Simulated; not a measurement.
# Pt2Ge4, a composed functional: a self-consistent calculation at fixed positions

Program: an electronic-structure code (development build), plane waves with its own PAW datasets. The cell is a known structure type with other elements put in, then strained and with its atoms displaced. It was generated, and needn't be a real material.

## Input

Lengths are in Å, energies in eV and positions fractional. Keys for the starting density, mixing and convergence are left out.

```yaml
crystal:
  lattice:
    - [5.293683, -0.026221, 0.007786]
    - [-0.026519, 5.275829, 0.035325]
    - [0.005446, 0.024432, 3.670093]
  atoms:
    - { symbol: Pt, position: [0.995328, 0.012828, 0.962692] }
    - { symbol: Pt, position: [0.502462, 0.534159, 0.499285] }
    - { symbol: Ge, position: [0.319651, 0.316811, 0.960917] }
    - { symbol: Ge, position: [0.688379, 0.670563, 0.030743] }
    - { symbol: Ge, position: [0.785607, 0.208528, 0.501794] }
    - { symbol: Ge, position: [0.199713, 0.832262, 0.465795] }
kpoints:
  mp_grid: { grid: [4, 4, 5], shift: [0.0, 0.0, 0.0] }
magnetization:
  spin_polarized: false
scf:
  occupations: { method: tetrahedron }
  lower_state_search: "off"
hamiltonian:
  pseudopotentials: { kind: paw }
  xc: { exchange: r2scan, correlation: pbe }
basis:
  ecutwfc: 500
```

## Result

- Free energy: -42276.5710 eV per cell, -7046.0952 eV per atom (its zero depends on the PAW datasets)
- Valence electrons: 92
- k-points at the start of the run: 42
- Spin: not polarised

Electrons near each atom are the smooth valence density's integral over a sphere (radii in Å: Pt 1.40, Ge 1.40). The spheres may overlap, only waves up to 11 Å⁻¹ are summed, and the values aren't ionic charges.

| Atom | Electrons |
|---|---|
| Pt 1 | 17.65 |
| Pt 2 | 18.09 |
| Ge 3 | 13.45 |
| Ge 4 | 13.82 |
| Ge 5 | 13.42 |
| Ge 6 | 13.50 |

Long-wave Fourier components of the smooth valence density, as its integral over the cell times exp(-iG·r), in electrons:

| h k l | d, Å | Re | Im |
|---|---|---|---|
| 1 0 0 | 5.293 | -3.23 | 1.22 |
| 0 1 0 | 5.275 | -1.31 | 0.44 |
| 1 -1 0 | 3.755 | 30.3 | -0.31 |
| 1 1 0 | 3.718 | 32.9 | -5.54 |
| 0 0 1 | 3.670 | -0.63 | 1.31 |
| 0 1 1 | 3.032 | 11.7 | -0.77 |
| 1 0 1 | 3.020 | 10.7 | 1.66 |
| 1 0 -1 | 3.012 | 7.24 | -1.73 |
| 0 1 -1 | 2.994 | -0.12 | -3.81 |
| 2 0 0 | 2.647 | -8.40 | -0.58 |
| 0 2 0 | 2.638 | -5.16 | -3.12 |
| 1 -1 -1 | 2.634 | 32.7 | -3.53 |
| 1 1 1 | 2.627 | -31.8 | 2.93 |
| 1 -1 1 | 2.615 | 28.9 | 4.05 |

This state isn't known to be the ground state.
